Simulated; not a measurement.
# Pb2Pd4Nd4, PBE: a self-consistent calculation at fixed positions

Program: an electronic-structure code (development build), plane waves with its own PAW datasets. The cell is a known structure type with other elements put in, then strained and with its atoms displaced. It was generated, and needn't be a real material.

## Input

Lengths are in Å, energies in eV and positions fractional. Keys for the starting density, mixing and convergence are left out.

```yaml
crystal:
  lattice:
    - [7.939296, 0.037375, 0.03177]
    - [0.037375, 8.007953, 0.122546]
    - [0.015472, 0.059678, 3.858671]
  atoms:
    - { symbol: Pb, position: [0.994657, 0.97096, 0.945561] }
    - { symbol: Pb, position: [0.512611, 0.489267, 0.100812] }
    - { symbol: Pd, position: [0.408743, 0.850132, 0.936665] }
    - { symbol: Pd, position: [0.126651, 0.356306, 0.9904] }
    - { symbol: Pd, position: [0.639464, 0.145173, 0.010806] }
    - { symbol: Pd, position: [0.835938, 0.631573, 0.89779] }
    - { symbol: Nd, position: [0.1718, 0.678675, 0.577942] }
    - { symbol: Nd, position: [0.346217, 0.18583, 0.50882] }
    - { symbol: Nd, position: [0.809001, 0.343355, 0.490346] }
    - { symbol: Nd, position: [0.674021, 0.835565, 0.458227] }
kpoints:
  mp_grid: { grid: [3, 3, 5], shift: [0.0, 0.5, 0.5] }
magnetization:
  spin_polarized: false
scf:
  occupations: { method: gaussian, width: 0.0162 }
  lower_state_search: "off"
hamiltonian:
  pseudopotentials: { kind: paw }
  xc: pbe
basis:
  ecutwfc: 420
```

## Result

- Free energy: -81026.6887 eV per cell, -8102.6689 eV per atom (its zero depends on the PAW datasets)
- Energy extrapolated to zero smearing: -81026.6807 eV per cell
- Valence electrons: 156
- k-points at the start of the run: 23
- Spin: not polarised

Electrons near each atom are the smooth valence density's integral over a sphere (radii in Å: Pb 1.40, Pd 1.40, Nd 1.40). The spheres may overlap, only waves up to 11 Å⁻¹ are summed, and the values aren't ionic charges.

| Atom | Electrons |
|---|---|
| Pb 1 | 12.07 |
| Pb 2 | 12.15 |
| Pd 3 | 17.32 |
| Pd 4 | 17.23 |
| Pd 5 | 17.35 |
| Pd 6 | 17.38 |
| Nd 7 | 11.55 |
| Nd 8 | 11.54 |
| Nd 9 | 11.60 |
| Nd 10 | 11.65 |

Long-wave Fourier components of the smooth valence density, as its integral over the cell times exp(-iG·r), in electrons:

| h k l | d, Å | Re | Im |
|---|---|---|---|
| 0 1 0 | 8.005 | -2.82 | 0.99 |
| 1 0 0 | 7.939 | -6.85 | 9.08 |
| 1 1 0 | 5.663 | -14.9 | -0.19 |
| 1 -1 0 | 5.611 | -11.4 | -0.49 |
| 0 2 0 | 4.002 | -12.9 | 6.87 |
| 2 0 0 | 3.969 | -4.08 | -3.88 |
| 0 0 1 | 3.857 | 34.8 | 12.9 |
| 1 2 0 | 3.587 | 17.4 | 6.14 |
| 2 1 0 | 3.569 | -8.43 | 3.37 |
| 1 -2 0 | 3.561 | -9.87 | 2.97 |
| 2 -1 0 | 3.543 | 24.0 | -1.60 |
| 0 1 1 | 3.517 | -11.1 | 1.33 |
| 1 0 1 | 3.480 | 2.52 | 13.5 |
| 1 0 -1 | 3.459 | -4.31 | -8.68 |

This state isn't known to be the ground state.
